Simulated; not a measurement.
# W6Fe6O24, r2SCAN: a self-consistent calculation at fixed positions

Program: an electronic-structure code (development build), plane waves with its own PAW datasets. The cell is a slab in vacuum. It was generated, and needn't be a real material.

## Input

Lengths are in Å, energies in eV and positions fractional. Keys for the starting density, mixing and convergence are left out.

```yaml
crystal:
  lattice:
    - [7.668572, 0.0, 0.0]
    - [-0.221689, 4.821465, 0.0]
    - [0.0, 0.0, 19.100579]
  atoms:
    - { symbol: W, position: [0.09972, 0.989401, 0.033017] }
    - { symbol: W, position: [0.660975, 0.011146, 0.22681] }
    - { symbol: W, position: [0.207969, 0.056017, 0.419399] }
    - { symbol: W, position: [0.687841, 0.020351, 0.058931] }
    - { symbol: W, position: [0.211216, 0.017805, 0.258852] }
    - { symbol: W, position: [0.771053, 0.060386, 0.449222] }
    - { symbol: Fe, position: [0.947629, 0.530253, 0.155789] }
    - { symbol: Fe, position: [0.509663, 0.545739, 0.352763] }
    - { symbol: Fe, position: [0.052721, 0.58436, 0.551653] }
    - { symbol: Fe, position: [0.380415, 0.499009, 0.131887] }
    - { symbol: Fe, position: [0.925442, 0.545835, 0.324085] }
    - { symbol: Fe, position: [0.469286, 0.582011, 0.527783] }
    - { symbol: O, position: [0.75451, 0.227656, 0.149972] }
    - { symbol: O, position: [0.29621, 0.254006, 0.345277] }
    - { symbol: O, position: [0.853245, 0.297779, 0.539762] }
    - { symbol: O, position: [0.929409, 0.793324, 0.078687] }
    - { symbol: O, position: [0.466833, 0.844333, 0.274633] }
    - { symbol: O, position: [0.031386, 0.863776, 0.474392] }
    - { symbol: O, position: [0.583047, 0.814877, 0.143338] }
    - { symbol: O, position: [0.116534, 0.84575, 0.333101] }
    - { symbol: O, position: [0.664722, 0.848917, 0.530229] }
    - { symbol: O, position: [0.877326, 0.227275, 0.006514] }
    - { symbol: O, position: [0.42529, 0.232188, 0.206324] }
    - { symbol: O, position: [0.973101, 0.275591, 0.402131] }
    - { symbol: O, position: [0.131211, 0.269395, 0.10657] }
    - { symbol: O, position: [0.699709, 0.293463, 0.302318] }
    - { symbol: O, position: [0.247809, 0.306641, 0.492071] }
    - { symbol: O, position: [0.292739, 0.744978, 0.050073] }
    - { symbol: O, position: [0.837804, 0.779408, 0.244304] }
    - { symbol: O, position: [0.397454, 0.794262, 0.433176] }
    - { symbol: O, position: [0.19301, 0.75537, 0.183753] }
    - { symbol: O, position: [0.735065, 0.816468, 0.376227] }
    - { symbol: O, position: [0.297637, 0.828117, 0.573765] }
    - { symbol: O, position: [0.482212, 0.253028, 0.053071] }
    - { symbol: O, position: [0.038099, 0.278045, 0.24508] }
    - { symbol: O, position: [0.581688, 0.321915, 0.439396] }
kpoints:
  mp_grid: { grid: [3, 4, 1], shift: [0.5, 0.5, 0.0] }
magnetization:
  spin_polarized: false
scf:
  occupations: { method: gaussian, width: 0.0124 }
  lower_state_search: "off"
hamiltonian:
  pseudopotentials: { kind: paw }
  xc: r2scan
basis:
  ecutwfc: 500
```

## Result

- Free energy: -102924.5113 eV per cell, -2859.0142 eV per atom (its zero depends on the PAW datasets)
- Energy extrapolated to zero smearing: -102924.5101 eV per cell
- Valence electrons: 324
- k-points at the start of the run: 6
- Spin: not polarised

Electrons near each atom are the smooth valence density's integral over a sphere (radii in Å: W 1.40, Fe 1.40, O 0.95). The spheres may overlap, only waves up to 11 Å⁻¹ are summed, and the values aren't ionic charges.

| Atom | Electrons |
|---|---|
| W 1 | 12.73 |
| W 2 | 13.25 |
| W 3 | 13.25 |
| W 4 | 12.43 |
| W 5 | 13.11 |
| W 6 | 12.65 |
| Fe 7 | 15.49 |
| Fe 8 | 15.41 |
| Fe 9 | 15.09 |
| Fe 10 | 15.50 |
| Fe 11 | 15.60 |
| Fe 12 | 15.34 |
| O 13 | 5.79 |
| O 14 | 5.86 |
| O 15 | 5.52 |
| O 16 | 5.82 |
| O 17 | 5.77 |
| O 18 | 5.74 |
| O 19 | 5.79 |
| O 20 | 5.93 |
| O 21 | 5.60 |
| O 22 | 5.62 |
| O 23 | 5.70 |
| O 24 | 5.73 |
| O 25 | 5.63 |
| O 26 | 5.65 |
| O 27 | 5.67 |
| O 28 | 5.59 |
| O 29 | 5.77 |
| O 30 | 5.63 |
| O 31 | 5.67 |
| O 32 | 5.73 |
| O 33 | 5.40 |
| O 34 | 5.58 |
| O 35 | 5.69 |
| O 36 | 5.64 |

Long-wave Fourier components of the smooth valence density, as the integral over the cell of the density times exp(-iG·r), in electrons:

| h k l | d, Å | Re | Im |
|---|---|---|---|
| 0 0 1 | 19.101 | -44.6 | -163 |
| 0 0 2 | 9.550 | 35.8 | -23.8 |
| 1 0 0 | 7.660 | 9.40 | -4.07 |
| 1 0 1 | 7.110 | 10.6 | 4.22 |
| 1 0 -1 | 7.110 | 1.87 | 5.61 |
| 0 0 3 | 6.367 | -26.3 | -23.9 |
| 1 0 2 | 5.976 | -3.03 | -9.06 |
| 1 0 -2 | 5.976 | 10.1 | -2.80 |
| 1 0 3 | 4.896 | 9.63 | 9.47 |
| 1 0 -3 | 4.896 | 6.83 | -2.75 |
| 0 1 0 | 4.822 | -1.09 | 9.09 |
| 0 0 4 | 4.775 | 9.12 | -38.8 |
| 0 1 1 | 4.675 | 15.4 | -17.2 |
| 0 1 -1 | 4.675 | 22.1 | -11.1 |

This state isn't known to be the ground state. Spin polarisation was switched off, and a magnetic state may lie much lower.
